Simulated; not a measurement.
# Sr2Cr2O6, r2SCAN: a self-consistent calculation at fixed positions

Program: an electronic-structure code (development build), plane waves with its own PAW datasets. The cell is a known structure type with other elements put in, at an estimated volume. It was generated, and needn't be a real material.

## Input

Lengths are in Å, energies in eV and positions fractional. Keys for the starting density, mixing and convergence are left out.

```yaml
crystal:
  lattice:
    - [3.86530047, 3.86530047, 0.0]
    - [0.0, 3.86530047, 3.86530047]
    - [3.86530047, 0.0, 3.86530047]
  atoms:
    - { symbol: Sr, position: [0.0, 0.0, 0.0] }
    - { symbol: Sr, position: [0.5, 0.5, 0.5] }
    - { symbol: Cr, position: [0.25, 0.25, 0.25], spin: 0.44 }
    - { symbol: Cr, position: [0.75, 0.75, 0.75], spin: 0.44 }
    - { symbol: O, position: [0.0, 0.5, 0.5] }
    - { symbol: O, position: [0.5, 0.0, 0.0] }
    - { symbol: O, position: [0.0, 0.5, 0.0] }
    - { symbol: O, position: [0.5, 0.0, 0.5] }
    - { symbol: O, position: [0.0, 0.0, 0.5] }
    - { symbol: O, position: [0.5, 0.5, 0.0] }
kpoints:
  mp_grid: { grid: [4, 4, 4], shift: [0.0, 0.0, 0.0] }
magnetization:
  spin_polarized: true
scf:
  occupations: { method: fermi_dirac, width: 0.0448 }
  lower_state_search: "off"
hamiltonian:
  pseudopotentials: { kind: paw }
  xc: r2scan
total_charge: 2
basis:
  ecutwfc: 500
```

## Result

- Free energy: -17318.3022 eV per cell, -1731.8302 eV per atom (its zero depends on the PAW datasets)
- Valence electrons: 82
- Spin: collinear
- Total spin moment of the cell: about 2.0 μB

Electrons near each atom are the smooth valence density's integral over a sphere (radii in Å: Sr 1.40, Cr 1.40, O 0.95). The spheres may overlap, only waves up to 11 Å⁻¹ are summed, and the values aren't ionic charges. The spin moments are the program's own, from other spheres that don't overlap.

| Atom | Electrons | Spin moment, μB |
|---|---|---|
| Sr 1 | 7.96 | -0.01 |
| Sr 2 | 7.96 | -0.01 |
| Cr 3 | 14.16 | 1.22 |
| Cr 4 | 14.16 | 1.22 |
| O 5 | 5.62 | -0.13 |
| O 6 | 5.62 | -0.13 |
| O 7 | 5.62 | -0.13 |
| O 8 | 5.62 | -0.13 |
| O 9 | 5.62 | -0.13 |
| O 10 | 5.62 | -0.13 |

Long-wave Fourier components of the smooth valence density, as its integral over the cell times exp(-iG·r), in electrons:

| h k l | d, Å | Re | Im |
|---|---|---|---|
| 0 1 1 | 3.865 | -18.9 | 0.00 |
| 1 0 1 | 3.865 | -18.9 | 0.00 |
| 1 1 0 | 3.865 | -18.9 | 0.00 |
| 0 1 -1 | 2.733 | 16.9 | 0.00 |
| 1 0 -1 | 2.733 | 16.9 | 0.00 |
| 1 1 2 | 2.733 | 16.9 | 0.00 |
| 1 -1 0 | 2.733 | 16.9 | 0.00 |
| 1 2 1 | 2.733 | 16.9 | 0.00 |
| 2 1 1 | 2.733 | 16.9 | 0.00 |
| 0 0 2 | 2.232 | 12.1 | 0.00 |
| 0 2 0 | 2.232 | 12.1 | 0.00 |
| 2 0 0 | 2.232 | 12.1 | 0.00 |
| 2 2 2 | 2.232 | 12.1 | 0.00 |
| 0 2 2 | 1.933 | 33.7 | 0.00 |

This state isn't known to be the ground state.
